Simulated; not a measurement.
# Pd12Hf4, r2SCAN: a self-consistent calculation at fixed positions

Program: an electronic-structure code (development build), plane waves with its own PAW datasets. The cell matches entry 1523506 of the Crystallography Open Database, at 0.970 times its volume per atom.

## Input

Lengths are in Å, energies in eV and positions fractional. Keys for the starting density, mixing and convergence are left out.

```yaml
crystal:
  lattice:
    - [5.53827801, 0.0, 0.0]
    - [-2.76913901, 4.79628734, 0.0]
    - [0.0, 0.0, 9.09881171]
  atoms:
    - { symbol: Pd, position: [0.5, 0.0, 0.0] }
    - { symbol: Pd, position: [0.5, 0.5, 0.5] }
    - { symbol: Pd, position: [0.0, 0.5, 0.0] }
    - { symbol: Pd, position: [0.5, 0.0, 0.5] }
    - { symbol: Pd, position: [0.5, 0.5, 0.0] }
    - { symbol: Pd, position: [0.0, 0.5, 0.5] }
    - { symbol: Pd, position: [0.833, 0.666, 0.25] }
    - { symbol: Pd, position: [0.167, 0.833, 0.75] }
    - { symbol: Pd, position: [0.334, 0.167, 0.25] }
    - { symbol: Pd, position: [0.167, 0.334, 0.75] }
    - { symbol: Pd, position: [0.833, 0.167, 0.25] }
    - { symbol: Pd, position: [0.666, 0.833, 0.75] }
    - { symbol: Hf, position: [0.3333, 0.6667, 0.25] }
    - { symbol: Hf, position: [0.6666, 0.3333, 0.75] }
    - { symbol: Hf, position: [0.0, 0.0, 0.0] }
    - { symbol: Hf, position: [0.0, 0.0, 0.5] }
kpoints:
  mp_grid: { grid: [4, 4, 2], shift: [0.0, 0.0, 0.5] }
magnetization:
  spin_polarized: false
scf:
  occupations: { method: fermi_dirac }
  lower_state_search: "off"
hamiltonian:
  pseudopotentials: { kind: paw }
  xc: r2scan
basis:
  ecutwfc: 500
```

## Result

- Free energy: -146775.1061 eV per cell, -9173.4441 eV per atom (its zero depends on the PAW datasets)
- Energy extrapolated to zero smearing: -146775.0716 eV per cell
- Valence electrons: 320
- k-points at the start of the run: 7
- Spin: not polarised

Electrons near each atom are the smooth valence density's integral over a sphere (radii in Å: Pd 1.40, Hf 1.40). The spheres may overlap, only waves up to 11 Å⁻¹ are summed, and the values aren't ionic charges.

| Atom | Electrons |
|---|---|
| Pd 1 | 17.59 |
| Pd 2 | 17.59 |
| Pd 3 | 17.59 |
| Pd 4 | 17.59 |
| Pd 5 | 17.59 |
| Pd 6 | 17.59 |
| Pd 7 | 17.59 |
| Pd 8 | 17.59 |
| Pd 9 | 17.59 |
| Pd 10 | 17.59 |
| Pd 11 | 17.59 |
| Pd 12 | 17.59 |
| Hf 13 | 24.06 |
| Hf 14 | 24.06 |
| Hf 15 | 24.06 |
| Hf 16 | 24.06 |

Long-wave Fourier components of the smooth valence density, as its integral over the cell times exp(-iG·r), in electrons:

| h k l | d, Å | Re | Im |
|---|---|---|---|
| 1 0 0 | 4.796 | 6.50 | -0.01 |
| 1 -1 0 | 4.796 | 6.50 | -0.01 |
| 0 1 0 | 4.796 | 6.51 | 0.00 |
| 1 0 1 | 4.243 | -11.0 | -0.01 |
| 1 0 -1 | 4.243 | 11.0 | 0.01 |
| 1 -1 1 | 4.243 | 11.0 | 0.01 |
| 1 -1 -1 | 4.243 | -11.0 | -0.01 |
| 0 1 1 | 4.243 | 11.0 | 0.00 |
| 0 1 -1 | 4.243 | -11.0 | 0.00 |
| 1 0 2 | 3.301 | 17.7 | 0.01 |
| 1 0 -2 | 3.301 | 17.7 | 0.01 |
| 1 -1 2 | 3.301 | 17.7 | 0.01 |
| 1 -1 -2 | 3.301 | 17.7 | 0.01 |
| 0 1 2 | 3.301 | 17.7 | 0.00 |

This state isn't known to be the ground state.
